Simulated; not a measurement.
# Pr3InN, PBE: a self-consistent calculation at fixed positions

Program: an electronic-structure code (development build), plane waves with its own PAW datasets. The cell is strained, with displaced atoms. It was generated, and needn't be a real material.

## Input

Lengths are in Å, energies in eV and positions fractional. Keys for the starting density, mixing and convergence are left out.

```yaml
crystal:
  lattice:
    - [4.837085, 0.014343, -0.016119]
    - [0.014343, 4.89177, -0.01649]
    - [-0.016119, -0.01649, 5.020426]
  atoms:
    - { symbol: Pr, position: [0.522384, 0.47728, 0.986888], spin: 2.0 }
    - { symbol: Pr, position: [0.990253, 0.493796, 0.507741], spin: 2.0 }
    - { symbol: Pr, position: [0.497764, 0.999954, 0.498331], spin: 2.0 }
    - { symbol: In, position: [0.03041, 0.979423, 0.99087], spin: 0.0 }
    - { symbol: "N", position: [0.489542, 0.507118, 0.494357], spin: 0.0 }
kpoints:
  mp_grid: { grid: [4, 4, 4], shift: [0.0, 0.0, 0.5] }
magnetization:
  spin_polarized: true
scf:
  occupations: { method: methfessel_paxton, width: 0.062 }
hamiltonian:
  pseudopotentials: { kind: paw }
  xc: pbe
basis:
  ecutwfc: 420
```

## Result

- Free energy: -26789.4306 eV per cell, -5357.8861 eV per atom (its zero depends on the PAW datasets)
- Energy extrapolated to zero smearing: -26789.4311 eV per cell
- Valence electrons: 57
- k-points at the start of the run: 32
- Spin: collinear
- Total spin moment of the cell: about 6.8 μB

Electrons near each atom are the smooth valence density's integral over a sphere (radii in Å: Pr 1.40, In 1.40, N 1.02). The spheres may overlap, only waves up to 11 Å⁻¹ are summed, and the values aren't ionic charges. The spin moments are the program's own, from other spheres that don't overlap.

| Atom | Electrons | Spin moment, μB |
|---|---|---|
| Pr 1 | 10.53 | 2.02 |
| Pr 2 | 10.58 | 1.95 |
| Pr 3 | 10.57 | 1.96 |
| In 4 | 11.56 | -0.07 |
| N 5 | 4.87 | -0.14 |

Long-wave Fourier components of the smooth valence density, as its integral over the cell times exp(-iG·r), in electrons:

| h k l | d, Å | Re | Im |
|---|---|---|---|
| 0 0 1 | 5.020 | -3.24 | 1.58 |
| 0 1 0 | 4.892 | -3.11 | -0.12 |
| 1 0 0 | 4.837 | -3.20 | -0.56 |
| 0 1 -1 | 3.515 | 5.63 | 0.58 |
| 1 0 -1 | 3.495 | 5.61 | -1.21 |
| 0 1 1 | 3.492 | 5.68 | -0.10 |
| 1 0 1 | 3.472 | 5.58 | -0.30 |
| 1 1 0 | 3.450 | 5.64 | -1.20 |
| 1 -1 0 | 3.429 | 4.90 | -4.35 |
| 1 1 -1 | 2.856 | 19.4 | -0.44 |
| 1 -1 1 | 2.832 | 19.0 | -3.37 |
| 1 -1 -1 | 2.832 | 18.4 | -4.34 |
| 1 1 1 | 2.831 | 19.2 | 0.62 |
| 0 0 2 | 2.510 | 21.7 | 1.29 |

This state isn't known to be the ground state. An open f shell has many self-consistent states, and a run often ends in a higher one.
